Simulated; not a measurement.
# O6Ti2B2, PBE: a self-consistent calculation at fixed positions

Program: an electronic-structure code (development build), plane waves with its own PAW datasets. The cell is strained, with displaced atoms. It was generated, and needn't be a real material.

## Input

Lengths are in Å, energies in eV and positions fractional. Keys for the starting density, mixing and convergence are left out.

```yaml
crystal:
  lattice:
    - [2.382971, 4.096831, -0.011169]
    - [-2.344782, 4.074782, 0.023492]
    - [-0.049697, -2.716279, 4.963079]
  atoms:
    - { symbol: O, position: [0.957264, 0.248167, 0.762549] }
    - { symbol: O, position: [0.498991, 0.965342, 0.765493] }
    - { symbol: O, position: [0.241178, 0.548423, 0.723994] }
    - { symbol: O, position: [0.065702, 0.731227, 0.245845] }
    - { symbol: O, position: [0.449409, 0.056129, 0.267694] }
    - { symbol: O, position: [0.772156, 0.385988, 0.261922] }
    - { symbol: Ti, position: [0.017159, 0.978087, 0.011434] }
    - { symbol: Ti, position: [0.476413, 0.487582, 0.467873] }
    - { symbol: B, position: [0.273472, 0.276282, 0.77918] }
    - { symbol: B, position: [0.756993, 0.72776, 0.260465] }
kpoints:
  mp_grid: { grid: [5, 5, 4], shift: [0.5, 0.5, 0.5] }
magnetization:
  spin_polarized: false
scf:
  occupations: { method: fermi_dirac }
  lower_state_search: "off"
hamiltonian:
  pseudopotentials: { kind: paw }
  xc: pbe
basis:
  ecutwfc: 420
```

## Result

- Free energy: -8723.8605 eV per cell, -872.3861 eV per atom (its zero depends on the PAW datasets)
- Energy extrapolated to zero smearing: -8723.7165 eV per cell
- Valence electrons: 66
- k-points at the start of the run: 50
- Spin: not polarised

Electrons near each atom are the smooth valence density's integral over a sphere (radii in Å: O 0.95, Ti 1.40, B 1.15). The spheres may overlap, only waves up to 11 Å⁻¹ are summed, and the values aren't ionic charges.

| Atom | Electrons |
|---|---|
| O 1 | 5.76 |
| O 2 | 5.93 |
| O 3 | 5.92 |
| O 4 | 5.87 |
| O 5 | 5.83 |
| O 6 | 5.79 |
| Ti 7 | 11.30 |
| Ti 8 | 11.67 |
| B 9 | 5.21 |
| B 10 | 3.72 |

Long-wave Fourier components of the smooth valence density, as its integral over the cell times exp(-iG·r), in electrons:

| h k l | d, Å | Re | Im |
|---|---|---|---|
| 0 0 1 | 4.967 | -0.39 | -2.48 |
| 1 0 0 | 3.949 | 0.53 | -4.58 |
| 0 1 0 | 3.945 | 0.02 | -2.13 |
| 1 1 -1 | 3.937 | -1.72 | 1.34 |
| 1 0 -1 | 3.615 | 8.88 | 0.32 |
| 1 1 0 | 3.587 | 10.2 | 2.03 |
| 0 1 -1 | 3.554 | 11.7 | 0.49 |
| 0 1 1 | 2.769 | 18.1 | 2.03 |
| 1 1 -2 | 2.748 | 14.9 | 2.17 |
| 1 0 1 | 2.744 | 19.5 | 0.88 |
| 0 0 2 | 2.483 | -12.7 | 3.31 |
| 1 0 -2 | 2.425 | 1.35 | 4.57 |
| 1 1 1 | 2.411 | 1.46 | -4.56 |
| 0 1 -2 | 2.389 | -1.92 | 3.19 |

This state isn't known to be the ground state.
